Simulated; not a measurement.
# C4S8, r2SCAN: a self-consistent calculation at fixed positions

Program: an electronic-structure code (development build), plane waves with its own PAW datasets. The cell is disordered. It was generated, and needn't be a real material.

## Input

Lengths are in Å, energies in eV and positions fractional. Keys for the starting density, mixing and convergence are left out.

```yaml
crystal:
  lattice:
    - [7.465873, -0.510937, -0.442145]
    - [-1.00906, 4.902615, -0.09446]
    - [1.017127, 0.89952, 6.739755]
  atoms:
    - { symbol: C, position: [0.034977, 0.882675, 0.658096] }
    - { symbol: C, position: [0.046315, 0.728344, 0.015072] }
    - { symbol: C, position: [0.70389, 0.59477, 0.031378] }
    - { symbol: C, position: [0.641609, 0.879353, 0.750802] }
    - { symbol: S, position: [0.367207, 0.13396, 0.843867] }
    - { symbol: S, position: [0.602451, 0.043763, 0.124055] }
    - { symbol: S, position: [0.067788, 0.502757, 0.373258] }
    - { symbol: S, position: [0.294937, 0.618341, 0.68498] }
    - { symbol: S, position: [0.284831, 0.1103, 0.349539] }
    - { symbol: S, position: [0.747683, 0.430182, 0.662491] }
    - { symbol: S, position: [0.887293, 0.931925, 0.325287] }
    - { symbol: S, position: [0.975431, 0.211553, 0.923271] }
kpoints:
  mp_grid: { grid: [3, 4, 3], shift: [0.5, 0.5, 0.0] }
magnetization:
  spin_polarized: false
scf:
  occupations: { method: fermi_dirac, width: 0.0101 }
  lower_state_search: "off"
hamiltonian:
  pseudopotentials: { kind: paw }
  xc: r2scan
basis:
  ecutwfc: 500
```

## Result

- Free energy: -8219.7880 eV per cell, -684.9823 eV per atom (its zero depends on the PAW datasets)
- Energy extrapolated to zero smearing: -8219.7870 eV per cell
- Valence electrons: 64
- k-points at the start of the run: 18
- Spin: not polarised

Electrons near each atom are the smooth valence density's integral over a sphere (radii in Å: C 1.06, S 1.32). The spheres may overlap, only waves up to 11 Å⁻¹ are summed, and the values aren't ionic charges.

| Atom | Electrons |
|---|---|
| C 1 | 2.91 |
| C 2 | 2.90 |
| C 3 | 2.88 |
| C 4 | 2.88 |
| S 5 | 4.81 |
| S 6 | 4.81 |
| S 7 | 4.80 |
| S 8 | 4.81 |
| S 9 | 4.81 |
| S 10 | 4.81 |
| S 11 | 4.82 |
| S 12 | 4.82 |

Long-wave Fourier components of the smooth valence density, as its integral over the cell times exp(-iG·r), in electrons:

| h k l | d, Å | Re | Im |
|---|---|---|---|
| 1 0 0 | 7.185 | 7.03 | 0.80 |
| 0 0 1 | 6.815 | 2.45 | 5.11 |
| 1 0 1 | 5.229 | -2.37 | 1.26 |
| 0 1 0 | 4.798 | 5.31 | 0.69 |
| 1 0 -1 | 4.702 | -3.51 | 8.21 |
| 1 -1 0 | 4.619 | -1.46 | -3.62 |
| 0 1 1 | 4.134 | 2.05 | -5.60 |
| 1 -1 -1 | 3.884 | -0.57 | 0.78 |
| 1 -1 1 | 3.766 | -0.66 | -0.72 |
| 0 1 -1 | 3.742 | 3.86 | 1.99 |
| 2 0 0 | 3.592 | -0.91 | -1.38 |
| 1 1 0 | 3.564 | -4.44 | 2.24 |
| 0 0 2 | 3.407 | -4.35 | 2.10 |
| 2 -1 0 | 3.351 | -0.34 | 2.27 |

This state isn't known to be the ground state.
